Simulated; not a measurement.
# Ti2Zr2S2, PBE with spin-orbit coupling: a self-consistent calculation at fixed positions

Program: an electronic-structure code (development build), plane waves with its own PAW datasets. The cell is a known structure type with other elements put in, at an estimated volume. It was generated, and needn't be a real material.

## Input

Lengths are in Å, energies in eV and positions fractional. Keys for the starting density, mixing and convergence are left out.

```yaml
crystal:
  lattice:
    - [3.51905152, 0.0, 0.0]
    - [0.0, 3.51905152, 0.0]
    - [0.0, 0.0, 7.79845077]
  atoms:
    - { symbol: Ti, position: [0.0, 0.0, 0.0], spin: 1, spin_axis: [0.0, 0.0, 1.0] }
    - { symbol: Ti, position: [0.5, 0.5, 0.0], spin: 1, spin_axis: [0.0, 0.0, 1.0] }
    - { symbol: Zr, position: [0.0, 0.5, 0.277] }
    - { symbol: Zr, position: [0.5, 0.0, 0.723] }
    - { symbol: S, position: [0.0, 0.5, 0.622] }
    - { symbol: S, position: [0.5, 0.0, 0.378] }
kpoints:
  mp_grid: { grid: [5, 5, 3], shift: [0.0, 0.0, 0.5] }
magnetization:
  noncollinear: true
  spin_orbit: true
scf:
  occupations: { method: fermi_dirac, width: 0.0271 }
hamiltonian:
  pseudopotentials: { kind: paw_fr }
  xc: pbe
basis:
  ecutwfc: 420
```

## Result

- Free energy: -15174.6967 eV per cell, -2529.1161 eV per atom (its zero depends on the PAW datasets)
- Energy extrapolated to zero smearing: -15174.6886 eV per cell
- Valence electrons: 60
- k-points at the start of the run: 12
- Spin: spinor wavefunctions
- Total spin moment of the cell: about (0.0, 0.0, 0.2) μB

Electrons near each atom are the smooth valence density's integral over a sphere (radii in Å: Ti 1.40, Zr 1.40, S 1.32). The spheres may overlap, only waves up to 11 Å⁻¹ are summed, and the values aren't ionic charges. The spin moments are the program's own, under a smooth weight round each atom that overlaps its neighbours', so an atom can show some of a neighbour's spin and they needn't add up to the total.

| Atom | Electrons | Spin moment (x, y, z), μB |
|---|---|---|
| Ti 1 | 11.49 | 0.00, 0.00, 0.07 |
| Ti 2 | 11.49 | 0.00, 0.00, 0.07 |
| Zr 3 | 10.36 | 0.00, 0.00, 0.01 |
| Zr 4 | 10.36 | 0.00, 0.00, 0.01 |
| S 5 | 5.54 | 0.00, 0.00, 0.01 |
| S 6 | 5.54 | 0.00, 0.00, 0.01 |

Long-wave Fourier components of the smooth valence density, as its integral over the cell times exp(-iG·r), in electrons:

| h k l | d, Å | Re | Im |
|---|---|---|---|
| 0 0 1 | 7.798 | 10.8 | 0.00 |
| 0 0 2 | 3.899 | 3.43 | 0.00 |
| 0 1 1 | 3.208 | 0.00 | 8.63 |
| 0 1 -1 | 3.208 | 0.00 | -8.63 |
| 1 0 1 | 3.208 | 0.00 | -8.63 |
| 1 0 -1 | 3.208 | 0.00 | 8.63 |
| 0 1 2 | 2.612 | 0.00 | 0.80 |
| 0 1 -2 | 2.612 | 0.00 | -0.80 |
| 1 0 2 | 2.612 | 0.00 | -0.80 |
| 1 0 -2 | 2.612 | 0.00 | 0.80 |
| 0 0 3 | 2.599 | 20.5 | 0.00 |
| 1 1 0 | 2.488 | -0.49 | 0.00 |
| 1 -1 0 | 2.488 | -0.49 | 0.00 |
| 1 1 1 | 2.371 | 15.5 | 0.00 |

This state isn't known to be the ground state.
